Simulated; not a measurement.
# Eu2Si3GaIr4, PBE: a self-consistent calculation at fixed positions

Program: an electronic-structure code (development build), plane waves with its own PAW datasets. The cell is a crystal's, with a point defect. It was generated, and needn't be a real material.

## Input

Lengths are in Å, energies in eV and positions fractional. Keys for the starting density, mixing and convergence are left out.

```yaml
crystal:
  lattice:
    - [-1.879713, 2.016777, 5.050508]
    - [4.007902, -0.027955, 0.111415]
    - [-0.055911, 8.10965, -0.039682]
  atoms:
    - { symbol: Eu, position: [0.013365, 0.003086, 0.997104] }
    - { symbol: Eu, position: [0.013618, 0.985045, 0.494513] }
    - { symbol: Si, position: [0.759387, 0.401528, 0.302457] }
    - { symbol: Si, position: [0.744485, 0.369285, 0.812205] }
    - { symbol: Ga, position: [0.250064, 0.627722, 0.189175] }
    - { symbol: Si, position: [0.261922, 0.642679, 0.687196] }
    - { symbol: Ir, position: [0.484495, 0.240807, 0.619733] }
    - { symbol: Ir, position: [0.50285, 0.256256, 0.122058] }
    - { symbol: Ir, position: [0.493003, 0.745074, 0.87898] }
    - { symbol: Ir, position: [0.491827, 0.747636, 0.37007] }
kpoints:
  mp_grid: { grid: [4, 5, 3], shift: [0.5, 0.0, 0.5] }
magnetization:
  spin_polarized: false
scf:
  occupations: { method: fermi_dirac }
  lower_state_search: "off"
hamiltonian:
  pseudopotentials: { kind: paw }
  xc: pbe
basis:
  ecutwfc: 420
```

## Result

- Free energy: -70959.8530 eV per cell, -7095.9853 eV per atom (its zero depends on the PAW datasets)
- Energy extrapolated to zero smearing: -70959.0141 eV per cell
- Valence electrons: 127
- k-points at the start of the run: 30
- Spin: not polarised

Electrons near each atom are the smooth valence density's integral over a sphere (radii in Å: Eu 1.40, Si 1.40, Ga 1.40, Ir 1.40). The spheres may overlap, only waves up to 11 Å⁻¹ are summed, and the values aren't ionic charges.

| Atom | Electrons |
|---|---|
| Eu 1 | 14.82 |
| Eu 2 | 14.80 |
| Si 3 | 4.01 |
| Si 4 | 3.98 |
| Ga 5 | 13.08 |
| Si 6 | 4.22 |
| Ir 7 | 16.31 |
| Ir 8 | 16.34 |
| Ir 9 | 16.33 |
| Ir 10 | 16.33 |

Long-wave Fourier components of the smooth valence density, as its integral over the cell times exp(-iG·r), in electrons:

| h k l | d, Å | Re | Im |
|---|---|---|---|
| 0 0 1 | 7.561 | 3.92 | -9.33 |
| 1 0 1 | 5.193 | -7.48 | -1.67 |
| 1 0 0 | 5.110 | -29.1 | -13.4 |
| 0 1 0 | 3.799 | 11.8 | 7.29 |
| 0 0 2 | 3.780 | 12.8 | -4.75 |
| 1 0 2 | 3.757 | 11.5 | 5.21 |
| 1 0 -1 | 3.664 | 6.47 | -2.11 |
| 1 -1 0 | 3.660 | 11.8 | 2.85 |
| 0 1 1 | 3.544 | 2.94 | 7.50 |
| 1 -1 1 | 3.522 | 3.36 | 9.53 |
| 0 1 -1 | 3.262 | -8.88 | -4.66 |
| 1 -1 -1 | 3.106 | -7.44 | -1.77 |
| 1 -1 2 | 2.868 | -7.98 | -3.20 |
| 0 1 2 | 2.830 | -7.93 | -0.53 |

This state isn't known to be the ground state.
